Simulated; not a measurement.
# KCl, r2SCAN: a self-consistent calculation at fixed positions

Program: an electronic-structure code (development build), plane waves with its own PAW datasets. The cell matches entry 1011127 of the Crystallography Open Database, at 1.048 times its volume per atom.

## Input

Lengths are in Å, energies in eV and positions fractional. Keys for the starting density, mixing and convergence are left out.

```yaml
crystal:
  lattice:
    - [0.0, 3.187853, 3.187853]
    - [3.187853, 0.0, 3.187853]
    - [3.187853, 3.187853, 0.0]
  atoms:
    - { symbol: K, position: [0.0, 0.0, 0.0] }
    - { symbol: Cl, position: [0.5, 0.5, 0.5] }
kpoints:
  mp_grid: { grid: [5, 5, 5], shift: [0.0, 0.0, 0.0] }
magnetization:
  spin_polarized: false
scf:
  occupations: { method: fermi_dirac, width: 0.0315 }
  lower_state_search: "off"
hamiltonian:
  pseudopotentials: { kind: paw }
  xc: r2scan
basis:
  ecutwfc: 500
```

## Result

- Free energy: -2630.4676 eV per cell, -1315.2338 eV per atom (its zero depends on the PAW datasets)
- Energy extrapolated to zero smearing: -2630.4676 eV per cell
- Valence electrons: 16
- k-points at the start of the run: 10
- Spin: not polarised

Electrons near each atom are the smooth valence density's integral over a sphere (radii in Å: K 1.40, Cl 1.28). The spheres may overlap, only waves up to 11 Å⁻¹ are summed, and the values aren't ionic charges.

| Atom | Electrons |
|---|---|
| K 1 | 7.82 |
| Cl 2 | 6.23 |

Long-wave Fourier components of the smooth valence density, as its integral over the cell times exp(-iG·r), in electrons:

| h k l | d, Å | Re | Im |
|---|---|---|---|
| 0 0 1 | 3.681 | 1.35 | 0.00 |
| 0 1 0 | 3.681 | 1.35 | 0.00 |
| 1 0 0 | 3.681 | 1.35 | 0.00 |
| 1 1 1 | 3.681 | 1.35 | 0.00 |
| 0 1 1 | 3.188 | 9.21 | 0.00 |
| 1 0 1 | 3.188 | 9.21 | 0.00 |
| 1 1 0 | 3.188 | 9.21 | 0.00 |
| 1 2 1 | 2.254 | 5.58 | 0.00 |
| 2 1 1 | 2.254 | 5.58 | 0.00 |
| 0 1 -1 | 2.254 | 5.58 | 0.00 |
| 1 0 -1 | 2.254 | 5.58 | 0.00 |
| 1 1 2 | 2.254 | 5.58 | 0.00 |
| 1 -1 0 | 2.254 | 5.58 | 0.00 |
| 0 1 2 | 1.922 | 1.58 | 0.00 |

This state isn't known to be the ground state.
